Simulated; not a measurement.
# F6Br2, r2SCAN: a self-consistent calculation at fixed positions

Program: an electronic-structure code (development build), plane waves with its own PAW datasets. The cell is disordered. It was generated, and needn't be a real material.

## Input

Lengths are in Å, energies in eV and positions fractional. Keys for the starting density, mixing and convergence are left out.

```yaml
crystal:
  lattice:
    - [5.685594, 0.779992, 0.444196]
    - [0.2192, 4.083997, -0.464013]
    - [-0.223698, -0.143879, 5.989975]
  atoms:
    - { symbol: F, position: [0.02854, 0.219209, 0.578858] }
    - { symbol: F, position: [0.258799, 0.70417, 0.496752] }
    - { symbol: F, position: [0.788917, 0.065002, 0.265552] }
    - { symbol: F, position: [0.91073, 0.188436, 0.933884] }
    - { symbol: F, position: [0.710303, 0.716013, 0.956052] }
    - { symbol: F, position: [0.094736, 0.649445, 0.834618] }
    - { symbol: Br, position: [0.525936, 0.177187, 0.675495] }
    - { symbol: Br, position: [0.306182, 0.125277, 0.178328] }
kpoints:
  mp_grid: { grid: [3, 5, 3], shift: [0.0, 0.5, 0.5] }
magnetization:
  spin_polarized: false
scf:
  occupations: { method: fermi_dirac }
  lower_state_search: "off"
hamiltonian:
  pseudopotentials: { kind: paw }
  xc: r2scan
basis:
  ecutwfc: 500
```

## Result

- Free energy: -10421.2330 eV per cell, -1302.6541 eV per atom (its zero depends on the PAW datasets)
- Energy extrapolated to zero smearing: -10420.9603 eV per cell
- Valence electrons: 56
- k-points at the start of the run: 23
- Spin: not polarised

Electrons near each atom are the smooth valence density's integral over a sphere (radii in Å: F 0.96, Br 1.40). The spheres may overlap, only waves up to 11 Å⁻¹ are summed, and the values aren't ionic charges.

| Atom | Electrons |
|---|---|
| F 1 | 6.38 |
| F 2 | 6.42 |
| F 3 | 6.39 |
| F 4 | 6.36 |
| F 5 | 6.39 |
| F 6 | 6.37 |
| Br 7 | 5.42 |
| Br 8 | 5.43 |

Long-wave Fourier components of the smooth valence density, as its integral over the cell times exp(-iG·r), in electrons:

| h k l | d, Å | Re | Im |
|---|---|---|---|
| 0 0 1 | 5.926 | 2.54 | 6.45 |
| 1 0 0 | 5.652 | 10.1 | 0.80 |
| 1 0 1 | 4.226 | 4.21 | 16.5 |
| 0 1 0 | 4.006 | 6.84 | -3.53 |
| 1 0 -1 | 3.967 | -0.60 | 6.22 |
| 1 1 0 | 3.598 | 4.43 | 1.85 |
| 0 1 -1 | 3.572 | 1.91 | 10.8 |
| 1 1 -1 | 3.210 | -7.99 | 0.34 |
| 0 1 1 | 3.113 | -2.71 | -4.69 |
| 1 -1 0 | 3.015 | -5.03 | 11.1 |
| 0 0 2 | 2.963 | 5.37 | 4.05 |
| 1 1 1 | 2.957 | -6.02 | -2.54 |
| 1 -1 1 | 2.860 | 8.15 | -6.02 |
| 2 0 0 | 2.826 | -4.84 | -0.62 |

This state isn't known to be the ground state.
